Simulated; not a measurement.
# Br5La, HSE06: a self-consistent calculation at fixed positions

Program: an electronic-structure code (development build), plane waves with its own PAW datasets. The cell is a known structure type with other elements put in, then strained and with its atoms displaced. It was generated, and needn't be a real material.

## Input

Lengths are in Å, energies in eV and positions fractional. Keys for the starting density, mixing and convergence are left out.

```yaml
crystal:
  lattice:
    - [3.231714, 5.567944, 0.054971]
    - [-3.147836, 5.519516, 0.075901]
    - [-0.017513, 0.063223, 5.322016]
  atoms:
    - { symbol: Br, position: [0.331028, 0.331402, 0.00293] }
    - { symbol: Br, position: [0.666615, 0.649232, 0.995662] }
    - { symbol: Br, position: [0.498689, 0.499673, 0.502829] }
    - { symbol: Br, position: [0.504867, 0.004073, 0.49641] }
    - { symbol: Br, position: [0.007226, 0.486413, 0.502004] }
    - { symbol: La, position: [0.99659, 0.002719, 0.993066] }
kpoints:
  mp_grid: { grid: [2, 2, 2], shift: [0, 0, 0] }
magnetization:
  spin_polarized: false
scf:
  occupations: { method: methfessel_paxton, width: 0.0625 }
hamiltonian:
  pseudopotentials: { kind: paw }
  xc: hse06
basis:
  ecutwfc: 420
```

## Result

The hybrid ran on the mesh above. Its free energy and density were then corrected to a 3×4×4 mesh, by adding the change that a PBE run showed between the two meshes.

- Free energy: -20180.5425 eV per cell, -3363.4238 eV per atom (its zero depends on the PAW datasets)
- Valence electrons: 46
- k-points at the start of the run: 8
- Spin: not polarised

Electrons near each atom are the smooth valence density's integral over a sphere (radii in Å: Br 1.40, La 1.40). The spheres may overlap, only waves up to 11 Å⁻¹ are summed, and the values aren't ionic charges.

| Atom | Electrons |
|---|---|
| Br 1 | 5.99 |
| Br 2 | 6.00 |
| Br 3 | 5.93 |
| Br 4 | 5.93 |
| Br 5 | 5.95 |
| La 6 | 7.77 |

Long-wave Fourier components of the smooth valence density, as its integral over the cell times exp(-iG·r), in electrons:

| h k l | d, Å | Re | Im |
|---|---|---|---|
| 1 0 0 | 5.566 | -3.73 | 0.02 |
| 1 1 0 | 5.542 | -3.41 | -0.20 |
| 0 1 0 | 5.493 | -4.27 | -1.11 |
| 0 0 1 | 5.321 | 1.94 | 0.41 |
| 1 1 1 | 3.885 | 5.91 | -0.01 |
| 1 0 1 | 3.857 | 5.26 | 0.47 |
| 0 1 1 | 3.856 | 4.88 | 0.08 |
| 1 0 -1 | 3.835 | 5.52 | -0.12 |
| 1 1 -1 | 3.793 | 5.42 | -0.70 |
| 0 1 -1 | 3.788 | 5.07 | 0.08 |
| 2 1 0 | 3.219 | 7.28 | 0.25 |
| 1 -1 0 | 3.189 | 7.16 | 0.32 |
| 1 2 0 | 3.176 | 7.01 | 1.35 |
| 2 0 0 | 2.783 | 8.10 | -0.22 |

This state isn't known to be the ground state.
